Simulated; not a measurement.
# Ni4Zr4, PBE: a self-consistent calculation at fixed positions

Program: an electronic-structure code (development build), plane waves with its own PAW datasets. The cell is strained, with displaced atoms. It was generated, and needn't be a real material.

## Input

Lengths are in Å, energies in eV and positions fractional. Keys for the starting density, mixing and convergence are left out.

```yaml
crystal:
  lattice:
    - [6.61996, 0.00609, -0.001852]
    - [1.650361, -4.987399, 0.012823]
    - [0.001162, 0.010967, -4.136197]
  atoms:
    - { symbol: Ni, position: [0.061483, 0.825848, 0.749741] }
    - { symbol: Ni, position: [0.561279, 0.82481, 0.749881] }
    - { symbol: Ni, position: [0.467742, 0.145356, 0.242078] }
    - { symbol: Ni, position: [0.955517, 0.129776, 0.256828] }
    - { symbol: Zr, position: [0.175381, 0.284371, 0.745092] }
    - { symbol: Zr, position: [0.629367, 0.327828, 0.755688] }
    - { symbol: Zr, position: [0.301957, 0.700643, 0.273737] }
    - { symbol: Zr, position: [0.826026, 0.730572, 0.232389] }
kpoints:
  mp_grid: { grid: [3, 4, 4], shift: [0.0, 0.0, 0.5] }
magnetization:
  spin_polarized: false
scf:
  occupations: { method: fermi_dirac }
  lower_state_search: "off"
hamiltonian:
  pseudopotentials: { kind: paw }
  xc: pbe
basis:
  ecutwfc: 420
```

## Result

- Free energy: -40097.2191 eV per cell, -5012.1524 eV per atom (its zero depends on the PAW datasets)
- Energy extrapolated to zero smearing: -40097.0917 eV per cell
- Valence electrons: 120
- k-points at the start of the run: 24
- Spin: not polarised

Electrons near each atom are the smooth valence density's integral over a sphere (radii in Å: Ni 1.38, Zr 1.40). The spheres may overlap, only waves up to 11 Å⁻¹ are summed, and the values aren't ionic charges.

| Atom | Electrons |
|---|---|
| Ni 1 | 17.92 |
| Ni 2 | 17.86 |
| Ni 3 | 17.87 |
| Ni 4 | 17.81 |
| Zr 5 | 10.01 |
| Zr 6 | 10.08 |
| Zr 7 | 10.15 |
| Zr 8 | 10.17 |

Long-wave Fourier components of the smooth valence density, as its integral over the cell times exp(-iG·r), in electrons:

| h k l | d, Å | Re | Im |
|---|---|---|---|
| 1 0 0 | 6.287 | -1.28 | -1.03 |
| 0 1 0 | 4.989 | 25.6 | 5.01 |
| 1 1 0 | 4.688 | 2.23 | 5.23 |
| 0 0 1 | 4.136 | -0.20 | 0.14 |
| 1 0 1 | 3.459 | 0.95 | -0.65 |
| 1 0 -1 | 3.452 | -2.78 | 4.03 |
| 1 -1 0 | 3.421 | 3.64 | -2.06 |
| 0 1 -1 | 3.192 | 22.5 | 6.71 |
| 0 1 1 | 3.176 | -22.2 | -7.42 |
| 2 0 0 | 3.143 | 32.0 | -8.96 |
| 2 1 0 | 3.140 | 36.0 | -3.56 |
| 1 1 -1 | 3.107 | -6.20 | 2.83 |
| 1 1 1 | 3.096 | 1.77 | -0.64 |
| 1 -1 1 | 2.642 | 1.92 | -0.12 |

This state isn't known to be the ground state.
